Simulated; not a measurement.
# B2Cr, a composed functional: a self-consistent calculation at fixed positions

Program: an electronic-structure code (development build), plane waves with its own PAW datasets. The cell is strained, with displaced atoms. It was generated, and needn't be a real material.

## Input

Lengths are in Å, energies in eV and positions fractional. Keys for the starting density, mixing and convergence are left out.

```yaml
crystal:
  lattice:
    - [3.09364, 0.042157, 0.03883]
    - [-1.510311, 2.659729, -0.019647]
    - [0.040137, -0.000277, 3.143451]
  atoms:
    - { symbol: B, position: [0.339769, 0.682149, 0.458145] }
    - { symbol: B, position: [0.650497, 0.289354, 0.541459] }
    - { symbol: Cr, position: [0.067913, 0.067852, 0.061146], spin: 3.0 }
kpoints:
  mp_grid: { grid: [7, 7, 6], shift: [0, 0, 0] }
magnetization:
  spin_polarized: true
scf:
  occupations: { method: fermi_dirac }
hamiltonian:
  pseudopotentials: { kind: paw }
  xc:
    exchange: hjs_pbesol
    correlation: pbesol
    exx: { coeff: 0.342, omega: 0.231 }
basis:
  ecutwfc: 420
```

## Result

- Free energy: -3667.3063 eV per cell, -1222.4354 eV per atom (its zero depends on the PAW datasets)
- Energy extrapolated to zero smearing: -3667.2966 eV per cell
- Valence electrons: 20
- k-points at the start of the run: 148
- Spin: collinear
- Total spin moment of the cell: about 2.5 μB

Electrons near each atom are the smooth valence density's integral over a sphere (radii in Å: B 1.15, Cr 1.40). The spheres may overlap, only waves up to 11 Å⁻¹ are summed, and the values aren't ionic charges. The spin moments are the program's own, from other spheres that don't overlap.

| Atom | Electrons | Spin moment, μB |
|---|---|---|
| B 1 | 3.33 | -0.07 |
| B 2 | 3.26 | -0.08 |
| Cr 3 | 13.80 | 2.40 |

Long-wave Fourier components of the smooth valence density, as its integral over the cell times exp(-iG·r), in electrons:

| h k l | d, Å | Re | Im |
|---|---|---|---|
| 0 0 1 | 3.143 | 6.12 | -3.71 |
| 1 0 0 | 2.711 | 6.56 | -3.70 |
| 0 1 0 | 2.680 | 7.12 | -3.68 |
| 1 -1 0 | 2.647 | 7.19 | 0.09 |
| 1 0 1 | 2.075 | 5.09 | -4.97 |
| 1 -1 1 | 2.047 | 7.18 | -2.60 |
| 0 1 -1 | 2.040 | 6.75 | -0.28 |
| 0 1 1 | 2.038 | 5.18 | -4.80 |
| 1 0 -1 | 2.031 | 7.56 | -0.23 |
| 1 -1 -1 | 2.003 | 6.49 | 2.44 |
| 0 0 2 | 1.571 | 3.72 | -3.35 |
| 1 1 0 | 1.566 | 3.21 | -3.55 |
| 2 -1 0 | 1.546 | 4.42 | -1.93 |
| 1 -2 0 | 1.529 | 4.22 | 1.87 |

This state isn't known to be the ground state.
